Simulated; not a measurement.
# Zn2Fe2Sb, HSE06: a self-consistent calculation at fixed positions

Program: an electronic-structure code (development build), plane waves with its own PAW datasets. The cell is a crystal's, with a point defect. It was generated, and needn't be a real material.

## Input

Lengths are in Å, energies in eV and positions fractional. Keys for the starting density, mixing and convergence are left out.

```yaml
crystal:
  lattice:
    - [-2.89504, 0.046237, 2.706404]
    - [2.942324, 0.16207, 2.753688]
    - [0.115832, 5.866259, 0.208307]
  atoms:
    - { symbol: Zn, position: [0.994443, 0.498859, 0.741957] }
    - { symbol: Zn, position: [0.496426, 0.984404, 0.267251] }
    - { symbol: Fe, position: [0.981344, 0.507669, 0.254673] }
    - { symbol: Fe, position: [0.504445, 0.002426, 0.739176] }
    - { symbol: Sb, position: [0.013166, 0.00112, 0.015429] }
kpoints:
  mp_grid: { grid: [3, 3, 2], shift: [0, 0, 0] }
magnetization:
  spin_polarized: false
scf:
  occupations: { method: fermi_dirac }
hamiltonian:
  pseudopotentials: { kind: paw }
  xc: hse06
basis:
  ecutwfc: 420
```

## Result

The hybrid ran on the mesh above. Its free energy and density were then corrected to a 5×5×3 mesh, by adding the change that a PBE run showed between the two meshes.

- Free energy: -22076.6286 eV per cell, -4415.3257 eV per atom (its zero depends on the PAW datasets)
- Valence electrons: 71
- k-points at the start of the run: 10
- Spin: not polarised

Electrons near each atom are the smooth valence density's integral over a sphere (radii in Å: Zn 1.40, Fe 1.40, Sb 1.40). The spheres may overlap, only waves up to 11 Å⁻¹ are summed, and the values aren't ionic charges.

| Atom | Electrons |
|---|---|
| Zn 1 | 11.23 |
| Zn 2 | 11.35 |
| Fe 3 | 15.56 |
| Fe 4 | 15.39 |
| Sb 5 | 13.70 |

Long-wave Fourier components of the smooth valence density, as its integral over the cell times exp(-iG·r), in electrons:

| h k l | d, Å | Re | Im |
|---|---|---|---|
| 0 0 1 | 5.851 | 9.59 | -1.22 |
| 0 1 0 | 4.011 | 10.8 | 1.24 |
| 1 0 0 | 3.953 | 10.6 | 1.12 |
| 0 1 1 | 3.440 | 10.6 | 5.49 |
| 1 0 1 | 3.317 | 11.0 | -8.17 |
| 1 0 -1 | 3.236 | 9.86 | 6.34 |
| 0 1 -1 | 3.191 | 6.66 | -5.57 |
| 0 0 2 | 2.925 | -30.2 | -1.62 |
| 1 -1 0 | 2.917 | -30.2 | -1.99 |
| 1 1 0 | 2.724 | -29.2 | -2.28 |
| 1 -1 -1 | 2.652 | 11.2 | 0.28 |
| 1 -1 1 | 2.571 | 8.61 | -1.54 |
| 1 1 1 | 2.542 | 7.85 | -1.39 |
| 0 1 2 | 2.460 | 7.22 | -1.88 |

This state isn't known to be the ground state.
